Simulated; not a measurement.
# Li4Tl2Mg2, a composed functional: a self-consistent calculation at fixed positions

Program: an electronic-structure code (development build), plane waves with its own PAW datasets. The cell is strained, with displaced atoms. It was generated, and needn't be a real material.

## Input

Lengths are in Å, energies in eV and positions fractional. Keys for the starting density, mixing and convergence are left out.

```yaml
crystal:
  lattice:
    - [-3.476054, 0.055767, 3.436645]
    - [3.66272, 0.152963, 3.623311]
    - [0.097196, 6.759303, 0.20873]
  atoms:
    - { symbol: Li, position: [0.02744, 0.511728, 0.256463] }
    - { symbol: Li, position: [0.50723, 0.986486, 0.766691] }
    - { symbol: Li, position: [0.987864, 0.510681, 0.751313] }
    - { symbol: Li, position: [0.478094, 0.006699, 0.252691] }
    - { symbol: Tl, position: [0.025413, 0.015881, 0.503092] }
    - { symbol: Tl, position: [0.502376, 0.510543, 0.980953] }
    - { symbol: Mg, position: [0.018205, 0.013278, 0.997794] }
    - { symbol: Mg, position: [0.520488, 0.50822, 0.50135] }
kpoints:
  mp_grid: { grid: [2, 2, 2], shift: [0, 0, 0] }
magnetization:
  spin_polarized: false
scf:
  occupations: { method: fermi_dirac, width: 0.0183 }
hamiltonian:
  pseudopotentials: { kind: paw }
  xc:
    exchange: hjs_pbesol
    correlation: pbesol
    exx: { coeff: 0.203, omega: 0.251 }
basis:
  ecutwfc: 420
```

## Result

The hybrid ran on the mesh above. Its free energy and density were then corrected to a 4×4×3 mesh, by adding the change that a PBEsol run showed between the two meshes.

- Free energy: -27304.4045 eV per cell, -3413.0506 eV per atom (its zero depends on the PAW datasets)
- Valence electrons: 58
- k-points at the start of the run: 8
- Spin: not polarised

Electrons near each atom are the smooth valence density's integral over a sphere (radii in Å: Li 1.40, Tl 1.40, Mg 1.40). The spheres may overlap, only waves up to 11 Å⁻¹ are summed, and the values aren't ionic charges.

| Atom | Electrons |
|---|---|
| Li 1 | 2.59 |
| Li 2 | 2.64 |
| Li 3 | 2.64 |
| Li 4 | 2.61 |
| Tl 5 | 11.31 |
| Tl 6 | 11.32 |
| Mg 7 | 8.77 |
| Mg 8 | 8.77 |

Long-wave Fourier components of the smooth valence density, as its integral over the cell times exp(-iG·r), in electrons:

| h k l | d, Å | Re | Im |
|---|---|---|---|
| 0 0 1 | 6.748 | 0.07 | 1.77 |
| 0 1 0 | 5.144 | -0.06 | -0.15 |
| 1 0 0 | 4.887 | -0.13 | -1.78 |
| 0 1 1 | 4.219 | -2.38 | -0.44 |
| 1 0 1 | 4.003 | -3.20 | -1.17 |
| 0 1 -1 | 3.974 | -1.34 | 1.28 |
| 1 0 -1 | 3.914 | -1.16 | 0.47 |
| 1 -1 0 | 3.565 | 23.4 | -1.09 |
| 1 1 0 | 3.522 | 22.7 | -5.39 |
| 0 0 2 | 3.374 | 22.3 | 2.29 |
| 1 1 1 | 3.201 | 0.56 | 2.26 |
| 1 -1 -1 | 3.186 | 0.02 | -0.01 |
| 1 -1 1 | 3.119 | -0.29 | 2.30 |
| 1 1 -1 | 3.049 | -0.47 | 0.02 |

This state isn't known to be the ground state.
